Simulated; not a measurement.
# RhLiBa2, a composed functional: a self-consistent calculation at fixed positions

Program: an electronic-structure code (development build), plane waves with its own PAW datasets. The cell is a known structure type with other elements put in, at an estimated volume. It was generated, and needn't be a real material.

## Input

Lengths are in Å, energies in eV and positions fractional. Keys for the starting density, mixing and convergence are left out.

```yaml
crystal:
  lattice:
    - [4.02521141, 0.0, 0.0]
    - [-2.0126062, 3.48593966, 0.0]
    - [-2.0126062, 1.16197956, 6.3532632]
  atoms:
    - { symbol: Rh, position: [0.0, 0.0, 0.0] }
    - { symbol: Li, position: [0.5, 0.5, 0.5] }
    - { symbol: Ba, position: [0.25, 0.75, 0.75] }
    - { symbol: Ba, position: [0.75, 0.25, 0.25] }
kpoints:
  mp_grid: { grid: [5, 5, 3], shift: [0.0, 0.0, 0.5] }
magnetization:
  spin_polarized: false
scf:
  occupations: { method: fermi_dirac }
  lower_state_search: "off"
hamiltonian:
  pseudopotentials: { kind: paw }
  xc: { exchange: r2scan, correlation: pbe }
basis:
  ecutwfc: 500
```

## Result

- Free energy: -18544.6623 eV per cell, -4636.1656 eV per atom (its zero depends on the PAW datasets)
- Energy extrapolated to zero smearing: -18544.6370 eV per cell
- Valence electrons: 40
- k-points at the start of the run: 24
- Spin: not polarised

Electrons near each atom are the smooth valence density's integral over a sphere (radii in Å: Rh 1.40, Li 1.40, Ba 1.40). The spheres may overlap, only waves up to 11 Å⁻¹ are summed, and the values aren't ionic charges.

| Atom | Electrons |
|---|---|
| Rh 1 | 16.52 |
| Li 2 | 2.90 |
| Ba 3 | 7.65 |
| Ba 4 | 7.65 |

Long-wave Fourier components of the smooth valence density, as its integral over the cell times exp(-iG·r), in electrons:

| h k l | d, Å | Re | Im |
|---|---|---|---|
| 0 0 1 | 6.353 | 12.8 | 0.00 |
| 0 1 0 | 3.429 | 10.1 | 0.00 |
| 1 0 0 | 3.429 | 10.1 | 0.00 |
| 1 -1 -1 | 3.429 | 10.1 | 0.00 |
| 0 1 1 | 3.274 | 5.58 | 0.00 |
| 1 0 -1 | 3.274 | 5.58 | 0.00 |
| 1 -1 0 | 3.274 | 5.58 | 0.00 |
| 0 0 2 | 3.177 | 5.65 | 0.00 |
| 0 1 -1 | 2.813 | 17.9 | 0.00 |
| 1 0 1 | 2.813 | 17.9 | 0.00 |
| 1 -1 -2 | 2.813 | 17.9 | 0.00 |
| 0 1 2 | 2.572 | 7.68 | 0.00 |
| 1 0 -2 | 2.572 | 7.68 | 0.00 |
| 1 -1 1 | 2.572 | 7.69 | 0.00 |

This state isn't known to be the ground state.
